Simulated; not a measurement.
# V2O8Tm2, a composed functional: a self-consistent calculation at fixed positions

Program: an electronic-structure code (development build), plane waves with its own PAW datasets. The cell matches entry 1527819 of the Crystallography Open Database, at 1.000 times its volume per atom.

## Input

Lengths are in Å, energies in eV and positions fractional. Keys for the starting density, mixing and convergence are left out.

```yaml
crystal:
  lattice:
    - [-3.5, 3.5, 3.1]
    - [3.5, -3.5, 3.1]
    - [3.5, 3.5, -3.1]
  atoms:
    - { symbol: V, position: [0.5, 0.5, 0.0] }
    - { symbol: V, position: [0.25, 0.75, 0.5] }
    - { symbol: O, position: [0.54, 0.35, 0.19] }
    - { symbol: O, position: [0.1, 0.41, 0.31] }
    - { symbol: O, position: [0.16, 0.35, 0.81] }
    - { symbol: O, position: [0.1, 0.79, 0.69] }
    - { symbol: O, position: [0.21, 0.9, 0.31] }
    - { symbol: O, position: [0.65, 0.46, 0.81] }
    - { symbol: O, position: [0.59, 0.9, 0.69] }
    - { symbol: O, position: [0.65, 0.84, 0.19] }
    - { symbol: Tm, position: [0.0, 0.0, 0.0] }
    - { symbol: Tm, position: [0.75, 0.25, 0.5] }
kpoints:
  mp_grid: { grid: [4, 4, 4], shift: [0.5, 0.5, 0.5] }
magnetization:
  spin_polarized: false
scf:
  occupations: { method: fermi_dirac, width: 0.0296 }
  lower_state_search: "off"
hamiltonian:
  pseudopotentials: { kind: paw }
  xc:
    exchange: { pbe: { weight: 1.0, kappa: 0.961, mu: 0.1294 } }
    correlation: pbesol
basis:
  ecutwfc: 420
```

## Result

- Free energy: -35889.4434 eV per cell, -2990.7869 eV per atom (its zero depends on the PAW datasets)
- Energy extrapolated to zero smearing: -35889.3473 eV per cell
- Valence electrons: 120
- k-points at the start of the run: 11
- Spin: not polarised

Electrons near each atom are the smooth valence density's integral over a sphere (radii in Å: V 1.40, O 0.95, Tm 1.40). The spheres may overlap, only waves up to 11 Å⁻¹ are summed, and the values aren't ionic charges.

| Atom | Electrons |
|---|---|
| V 1 | 16.31 |
| V 2 | 16.31 |
| O 3 | 5.81 |
| O 4 | 5.81 |
| O 5 | 5.81 |
| O 6 | 5.81 |
| O 7 | 5.81 |
| O 8 | 5.81 |
| O 9 | 5.81 |
| O 10 | 5.81 |
| Tm 11 | 20.85 |
| Tm 12 | 20.85 |

Long-wave Fourier components of the smooth valence density, as its integral over the cell times exp(-iG·r), in electrons:

| h k l | d, Å | Re | Im |
|---|---|---|---|
| 0 1 0 | 4.641 | 5.44 | -5.44 |
| 0 1 -1 | 4.641 | 5.44 | 5.44 |
| 1 0 0 | 4.641 | 5.44 | 5.44 |
| 1 0 -1 | 4.641 | 5.44 | -5.44 |
| 1 -1 1 | 3.500 | 57.2 | 0.00 |
| 1 -1 -1 | 3.500 | 57.2 | 0.00 |
| 0 1 1 | 2.795 | 1.45 | 1.45 |
| 0 1 -2 | 2.795 | 1.45 | -1.45 |
| 1 0 1 | 2.795 | 1.45 | -1.45 |
| 1 0 -2 | 2.795 | 1.45 | 1.45 |
| 1 -2 0 | 2.795 | 1.45 | -1.45 |
| 1 -2 1 | 2.795 | 1.45 | 1.45 |
| 2 -1 0 | 2.795 | 1.45 | -1.45 |
| 2 -1 -1 | 2.795 | 1.45 | 1.45 |

This state isn't known to be the ground state.
